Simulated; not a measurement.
# CuMg3F12K4, r2SCAN +U: a self-consistent calculation at fixed positions

Program: an electronic-structure code (development build), plane waves with its own PAW datasets. The cell is a crystal's, with a point defect. It was generated, and needn't be a real material.

## Input

Lengths are in Å, energies in eV and positions fractional. Keys for the starting density, mixing and convergence are left out.

```yaml
crystal:
  lattice:
    - [3.96590507, 3.96590507, 0.0]
    - [-3.96590507, 3.96590507, 0.0]
    - [0.0, 0.0, 7.93181014]
  atoms:
    - { symbol: Cu, position: [0.0, 0.0, 0.0], spin: 1.0 }
    - { symbol: Mg, position: [0.0, 0.0, 0.5] }
    - { symbol: Mg, position: [0.5, 0.5, 0.0] }
    - { symbol: Mg, position: [0.5, 0.5, 0.5] }
    - { symbol: F, position: [0.25, 0.75, 0.0] }
    - { symbol: F, position: [0.25, 0.75, 0.5] }
    - { symbol: F, position: [0.75, 0.25, 0.0] }
    - { symbol: F, position: [0.75, 0.25, 0.5] }
    - { symbol: F, position: [0.25, 0.25, 0.0] }
    - { symbol: F, position: [0.25, 0.25, 0.5] }
    - { symbol: F, position: [0.75, 0.75, 0.0] }
    - { symbol: F, position: [0.75, 0.75, 0.5] }
    - { symbol: F, position: [0.0, 0.0, 0.25] }
    - { symbol: F, position: [0.0, 0.0, 0.75] }
    - { symbol: F, position: [0.5, 0.5, 0.25] }
    - { symbol: F, position: [0.5, 0.5, 0.75] }
    - { symbol: K, position: [0.5, 0.0, 0.25] }
    - { symbol: K, position: [0.5, 0.0, 0.75] }
    - { symbol: K, position: [0.0, 0.5, 0.25] }
    - { symbol: K, position: [0.0, 0.5, 0.75] }
kpoints:
  mp_grid: { grid: [3, 3, 3], shift: [0.0, 0.0, 0.5] }
magnetization:
  spin_polarized: true
scf:
  occupations: { method: fermi_dirac }
hamiltonian:
  pseudopotentials: { kind: paw }
  xc: r2scan
  hubbard:
    projectors: all-electron-ortho-atomic
    sites: [{ species: Cu, l: d, u_eff: 4.6 }]
basis:
  ecutwfc: 500
```

## Result

- Free energy: -28327.3799 eV per cell, -1416.3690 eV per atom (its zero depends on the PAW datasets)
- Energy extrapolated to zero smearing: -28327.3799 eV per cell
- Valence electrons: 169
- k-points at the start of the run: 14 (the crystal's symmetry wasn't imposed)
- Spin: collinear
- Total spin moment of the cell: about 1.0 μB

Electrons near each atom are the smooth valence density's integral over a sphere (radii in Å: Cu 1.40, Mg 1.40, F 0.96, K 1.40). The spheres may overlap, only waves up to 11 Å⁻¹ are summed, and the values aren't ionic charges. The spin moments are the program's own, from other spheres that don't overlap.

| Atom | Electrons | Spin moment, μB |
|---|---|---|
| Cu 1 | 18.85 | 0.86 |
| Mg 2 | 9.93 | 0.00 |
| Mg 3 | 9.94 | 0.00 |
| Mg 4 | 9.93 | 0.00 |
| F 5 | 6.79 | 0.01 |
| F 6 | 6.79 | 0.00 |
| F 7 | 6.79 | 0.01 |
| F 8 | 6.79 | 0.00 |
| F 9 | 6.78 | 0.04 |
| F 10 | 6.79 | 0.00 |
| F 11 | 6.78 | 0.04 |
| F 12 | 6.79 | 0.00 |
| F 13 | 6.78 | 0.01 |
| F 14 | 6.78 | 0.01 |
| F 15 | 6.79 | 0.00 |
| F 16 | 6.79 | 0.00 |
| K 17 | 7.86 | 0.00 |
| K 18 | 7.86 | 0.00 |
| K 19 | 7.86 | 0.00 |
| K 20 | 7.86 | 0.00 |

Eigenvalues of the Hubbard occupation matrices (spin up; spin down):

- Cu 1 3d: 0.99 0.99 1.00 1.00 1.00; 0.14 0.99 1.00 1.00 1.00

Long-wave Fourier components of the smooth valence density, as its integral over the cell times exp(-iG·r), in electrons:

| h k l | d, Å | Re | Im |
|---|---|---|---|
| 0 0 1 | 7.932 | 8.72 | 0.00 |
| 1 0 0 | 5.609 | 8.51 | 0.00 |
| 0 1 0 | 5.609 | 8.51 | 0.00 |
| 0 1 1 | 4.579 | 8.25 | 0.00 |
| 0 1 -1 | 4.579 | 8.25 | 0.00 |
| 1 0 1 | 4.579 | 8.25 | 0.00 |
| 1 0 -1 | 4.579 | 8.25 | 0.00 |
| 1 -1 0 | 3.966 | 39.2 | 0.00 |
| 0 0 2 | 3.966 | 39.2 | 0.00 |
| 1 1 0 | 3.966 | 39.3 | 0.00 |
| 1 1 1 | 3.547 | 7.79 | 0.00 |
| 1 1 -1 | 3.547 | 7.79 | 0.00 |
| 1 -1 1 | 3.547 | 7.68 | 0.00 |
| 1 -1 -1 | 3.547 | 7.68 | 0.00 |

This state isn't known to be the ground state.
